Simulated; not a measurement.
# CsRb4As3, a composed functional: a self-consistent calculation at fixed positions

Program: an electronic-structure code (development build), plane waves with its own PAW datasets. The cell is a known structure type with other elements put in, then strained and with its atoms displaced. It was generated, and needn't be a real material.

## Input

Lengths are in Å, energies in eV and positions fractional. Keys for the starting density, mixing and convergence are left out.

```yaml
crystal:
  lattice:
    - [4.992346, -0.103617, 0.066984]
    - [-0.103617, 5.134107, -0.030224]
    - [0.160603, -0.072465, 12.087787]
  atoms:
    - { symbol: Cs, position: [0.011966, 0.999398, 0.497228] }
    - { symbol: Rb, position: [0.988004, 0.501096, 0.177967] }
    - { symbol: Rb, position: [0.524637, 0.991957, 0.150926] }
    - { symbol: Rb, position: [0.952822, 0.488948, 0.849142] }
    - { symbol: Rb, position: [0.474922, 0.976908, 0.821578] }
    - { symbol: As, position: [0.511578, 0.477627, 0.29711] }
    - { symbol: As, position: [0.500465, 0.484203, 0.705685] }
    - { symbol: As, position: [0.022846, 0.015119, 0.981538] }
kpoints:
  mp_grid: { grid: [4, 4, 2], shift: [0.0, 0.5, 0.0] }
magnetization:
  spin_polarized: false
scf:
  occupations: { method: fermi_dirac, width: 0.0393 }
  lower_state_search: "off"
hamiltonian:
  pseudopotentials: { kind: paw }
  xc: { exchange: { slater: 0.49, b88: 0.51 }, correlation: vwn5 }
basis:
  ecutwfc: 420
```

## Result

- Free energy: -33146.4773 eV per cell, -4143.3097 eV per atom (its zero depends on the PAW datasets)
- Energy extrapolated to zero smearing: -33146.4349 eV per cell
- Valence electrons: 90
- k-points at the start of the run: 16
- Spin: not polarised

Electrons near each atom are the smooth valence density's integral over a sphere (radii in Å: Cs 1.40, Rb 1.40, As 1.40). The spheres may overlap, only waves up to 11 Å⁻¹ are summed, and the values aren't ionic charges.

| Atom | Electrons |
|---|---|
| Cs 1 | 6.67 |
| Rb 2 | 7.57 |
| Rb 3 | 7.55 |
| Rb 4 | 7.59 |
| Rb 5 | 7.58 |
| As 6 | 13.94 |
| As 7 | 13.92 |
| As 8 | 14.02 |

Long-wave Fourier components of the smooth valence density, as its integral over the cell times exp(-iG·r), in electrons:

| h k l | d, Å | Re | Im |
|---|---|---|---|
| 0 0 1 | 12.084 | 15.2 | 1.64 |
| 0 0 2 | 6.042 | -16.4 | 3.77 |
| 0 1 0 | 5.131 | -7.12 | -3.48 |
| 1 0 0 | 4.988 | -7.50 | 1.07 |
| 0 1 -1 | 4.742 | 14.8 | -2.29 |
| 0 1 1 | 4.704 | 13.8 | 2.25 |
| 1 0 1 | 4.654 | 15.8 | -0.25 |
| 1 0 -1 | 4.568 | 12.6 | -0.44 |
| 0 0 3 | 4.028 | 2.82 | 3.30 |
| 0 1 -2 | 3.932 | 35.2 | 0.02 |
| 1 0 2 | 3.897 | 35.9 | 0.80 |
| 0 1 2 | 3.890 | 36.1 | 1.57 |
| 1 0 -2 | 3.798 | 35.0 | -7.15 |
| 1 -1 0 | 3.651 | 17.5 | -5.01 |

This state isn't known to be the ground state.
